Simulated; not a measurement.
# Ag2Er2O2H2, PBE +U: a self-consistent calculation at fixed positions

Program: an electronic-structure code (development build), plane waves with its own PAW datasets. The cell is a known structure type with other elements put in, at an estimated volume. It was generated, and needn't be a real material.

## Input

Lengths are in Å, energies in eV and positions fractional. Keys for the starting density, mixing and convergence are left out.

```yaml
crystal:
  lattice:
    - [1.77814095, 3.07982759, 0.0]
    - [-1.77814095, 3.07982759, 0.0]
    - [0.0, 0.0, 9.97896709]
  atoms:
    - { symbol: Ag, position: [0.3333, 0.3334, 0.0] }
    - { symbol: Ag, position: [0.6666, 0.6667, 0.5] }
    - { symbol: Er, position: [0.3333, 0.3334, 0.337] }
    - { symbol: Er, position: [0.6666, 0.6667, 0.837] }
    - { symbol: O, position: [0.0, 0.0, 0.1] }
    - { symbol: O, position: [0.0, 0.0, 0.6] }
    - { symbol: H, position: [0.0, 0.0, 0.0] }
    - { symbol: H, position: [0.0, 0.0, 0.5] }
kpoints:
  mp_grid: { grid: [6, 6, 2], shift: [0.0, 0.0, 0.5] }
magnetization:
  spin_polarized: true
scf:
  occupations: { method: fermi_dirac }
hamiltonian:
  pseudopotentials: { kind: paw }
  xc: pbe
  hubbard:
    projectors: all-electron-ortho-atomic
    sites: [{ species: Er, l: f, u: 5.95, j: 0.59 }]
basis:
  ecutwfc: 420
```

## Result

- Free energy: -40516.9426 eV per cell, -5064.6178 eV per atom (its zero depends on the PAW datasets)
- Energy extrapolated to zero smearing: -40516.8734 eV per cell
- Valence electrons: 96
- k-points at the start of the run: 21
- Spin: collinear
- Total spin moment of the cell: about 6.6 μB

Electrons near each atom are the smooth valence density's integral over a sphere (radii in Å: Ag 1.40, Er 1.40, O 0.95, H 0.66). The spheres may overlap, only waves up to 11 Å⁻¹ are summed, and the values aren't ionic charges. The spin moments are the program's own, from other spheres that don't overlap.

| Atom | Electrons | Spin moment, μB |
|---|---|---|
| Ag 1 | 18.54 | 0.02 |
| Ag 2 | 18.54 | 0.02 |
| Er 3 | 20.03 | 3.05 |
| Er 4 | 20.03 | 3.05 |
| O 5 | 5.77 | 0.01 |
| O 6 | 5.77 | 0.01 |
| H 7 | 1.06 | 0.00 |
| H 8 | 1.06 | 0.00 |

Long-wave Fourier components of the smooth valence density, as its integral over the cell times exp(-iG·r), in electrons:

| h k l | d, Å | Re | Im |
|---|---|---|---|
| 0 0 2 | 4.989 | 20.6 | 22.5 |
| 1 0 0 | 3.080 | -17.2 | -0.01 |
| 0 1 0 | 3.080 | -17.2 | 0.01 |
| 1 1 0 | 3.080 | -17.2 | 0.00 |
| 1 0 1 | 2.943 | -20.8 | -8.83 |
| 1 0 -1 | 2.943 | 20.8 | -8.82 |
| 0 1 1 | 2.943 | -20.8 | -8.82 |
| 0 1 -1 | 2.943 | 20.8 | -8.83 |
| 1 1 1 | 2.943 | 20.8 | 8.82 |
| 1 1 -1 | 2.943 | -20.8 | 8.82 |
| 1 0 2 | 2.621 | -1.84 | -19.4 |
| 1 0 -2 | 2.621 | -1.85 | 19.4 |
| 0 1 2 | 2.621 | -1.85 | -19.4 |
| 0 1 -2 | 2.621 | -1.84 | 19.4 |

This state isn't known to be the ground state. An open f shell has many self-consistent states, and a run often ends in a higher one.
